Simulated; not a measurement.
# Fe2Te4P, r2SCAN: a self-consistent calculation at fixed positions

Program: an electronic-structure code (development build), plane waves with its own PAW datasets. The cell is a crystal's, with a point defect. It was generated, and needn't be a real material.

## Input

Lengths are in Å, energies in eV and positions fractional. Keys for the starting density, mixing and convergence are left out.

```yaml
crystal:
  lattice:
    - [4.139895, 0.039712, -0.106417]
    - [0.055095, 5.757211, 0.136581]
    - [-0.173076, 0.160111, 6.529317]
  atoms:
    - { symbol: Fe, position: [0.954427, 0.97713, 0.029014] }
    - { symbol: Fe, position: [0.509899, 0.494977, 0.505239] }
    - { symbol: Te, position: [0.956826, 0.250239, 0.326828] }
    - { symbol: Te, position: [0.549484, 0.244452, 0.837073] }
    - { symbol: Te, position: [0.971495, 0.725973, 0.601989] }
    - { symbol: Te, position: [0.486986, 0.717901, 0.15416] }
    - { symbol: P, position: [0.994483, 0.411831, 0.047069] }
kpoints:
  mp_grid: { grid: [4, 3, 3], shift: [0.5, 0.0, 0.0] }
magnetization:
  spin_polarized: false
scf:
  occupations: { method: fermi_dirac }
  lower_state_search: "off"
hamiltonian:
  pseudopotentials: { kind: paw }
  xc: r2scan
basis:
  ecutwfc: 500
```

## Result

- Free energy: -37704.8557 eV per cell, -5386.4080 eV per atom (its zero depends on the PAW datasets)
- Energy extrapolated to zero smearing: -37704.7642 eV per cell
- Valence electrons: 101
- k-points at the start of the run: 18
- Spin: not polarised

Electrons near each atom are the smooth valence density's integral over a sphere (radii in Å: Fe 1.40, Te 1.40, P 1.39). The spheres may overlap, only waves up to 11 Å⁻¹ are summed, and the values aren't ionic charges.

| Atom | Electrons |
|---|---|
| Fe 1 | 15.69 |
| Fe 2 | 15.85 |
| Te 3 | 14.57 |
| Te 4 | 14.20 |
| Te 5 | 14.12 |
| Te 6 | 14.19 |
| P 7 | 5.21 |

Long-wave Fourier components of the smooth valence density, as its integral over the cell times exp(-iG·r), in electrons:

| h k l | d, Å | Re | Im |
|---|---|---|---|
| 0 0 1 | 6.517 | 1.04 | -6.93 |
| 0 1 0 | 5.751 | -7.61 | -0.66 |
| 0 1 1 | 4.421 | 26.6 | -3.70 |
| 0 1 -1 | 4.211 | 22.2 | -1.78 |
| 1 0 0 | 4.135 | 2.32 | 12.6 |
| 1 0 -1 | 3.578 | 3.49 | 7.17 |
| 1 0 1 | 3.411 | 0.68 | -4.71 |
| 1 1 0 | 3.391 | 26.6 | 3.28 |
| 1 -1 0 | 3.324 | 17.5 | 1.86 |
| 0 0 2 | 3.259 | 13.9 | -8.10 |
| 1 -1 -1 | 3.050 | -31.6 | 10.3 |
| 1 1 -1 | 3.026 | 29.5 | 5.98 |
| 1 1 1 | 2.991 | -26.3 | -4.24 |
| 0 1 2 | 2.897 | 30.6 | 9.92 |

This state isn't known to be the ground state.
